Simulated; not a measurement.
# S4F4Tb4, PBE: a self-consistent calculation at fixed positions

Program: an electronic-structure code (development build), plane waves with its own PAW datasets. The cell is a slab in vacuum. It was generated, and needn't be a real material.

## Input

Lengths are in Å, energies in eV and positions fractional. Keys for the starting density, mixing and convergence are left out.

```yaml
crystal:
  lattice:
    - [3.830942, 0.0, 0.0]
    - [-0.056877, 6.942425, 0.0]
    - [0.0, 0.0, 19.948975]
  atoms:
    - { symbol: S, position: [0.272596, 0.669189, 0.052352] }
    - { symbol: S, position: [0.194469, 0.657623, 0.242254] }
    - { symbol: S, position: [0.714443, 0.351126, 0.146922] }
    - { symbol: S, position: [0.733989, 0.343318, 0.339977] }
    - { symbol: F, position: [0.293082, 0.973971, 0.146133] }
    - { symbol: F, position: [0.259517, 0.992595, 0.3352] }
    - { symbol: F, position: [0.73723, 0.037254, 0.055014] }
    - { symbol: F, position: [0.740448, 0.033721, 0.251285] }
    - { symbol: Tb, position: [0.247032, 0.16906, 0.055405] }
    - { symbol: Tb, position: [0.244271, 0.209147, 0.224518] }
    - { symbol: Tb, position: [0.743204, 0.766667, 0.159553] }
    - { symbol: Tb, position: [0.679418, 0.801499, 0.339727] }
kpoints:
  mp_grid: { grid: [5, 3, 1], shift: [0.0, 0.0, 0.0] }
magnetization:
  spin_polarized: false
scf:
  occupations: { method: fermi_dirac }
  lower_state_search: "off"
hamiltonian:
  pseudopotentials: { kind: paw }
  xc: pbe
basis:
  ecutwfc: 420
```

## Result

- Free energy: -46612.3648 eV per cell, -3884.3637 eV per atom (its zero depends on the PAW datasets)
- Energy extrapolated to zero smearing: -46610.7340 eV per cell
- Valence electrons: 128
- k-points at the start of the run: 8
- Spin: not polarised

Electrons near each atom are the smooth valence density's integral over a sphere (radii in Å: S 1.32, F 0.96, Tb 1.40). The spheres may overlap, only waves up to 11 Å⁻¹ are summed, and the values aren't ionic charges.

| Atom | Electrons |
|---|---|
| S 1 | 5.11 |
| S 2 | 5.41 |
| S 3 | 5.43 |
| S 4 | 5.04 |
| F 5 | 6.78 |
| F 6 | 6.72 |
| F 7 | 6.78 |
| F 8 | 6.74 |
| Tb 9 | 16.98 |
| Tb 10 | 16.88 |
| Tb 11 | 16.89 |
| Tb 12 | 16.86 |

Long-wave Fourier components of the smooth valence density, as the integral over the cell of the density times exp(-iG·r), in electrons:

| h k l | d, Å | Re | Im |
|---|---|---|---|
| 0 0 1 | 19.949 | 34.1 | -94.8 |
| 0 0 2 | 9.975 | -30.3 | -26.4 |
| 0 1 0 | 6.942 | 34.3 | 0.52 |
| 0 0 3 | 6.650 | 7.28 | -7.47 |
| 0 1 1 | 6.557 | 14.4 | -35.9 |
| 0 1 -1 | 6.557 | 5.89 | 12.1 |
| 0 1 2 | 5.698 | -14.7 | -12.9 |
| 0 1 -2 | 5.698 | 5.77 | -1.61 |
| 0 0 4 | 4.987 | -7.19 | -19.7 |
| 0 1 3 | 4.802 | 11.3 | -5.23 |
| 0 1 -3 | 4.802 | 5.04 | 4.29 |
| 0 1 4 | 4.050 | -4.40 | -37.2 |
| 0 1 -4 | 4.050 | 3.73 | -10.5 |
| 0 0 5 | 3.990 | 1.57 | 2.35 |

This state isn't known to be the ground state. Spin polarisation was switched off, and a magnetic state may lie much lower.
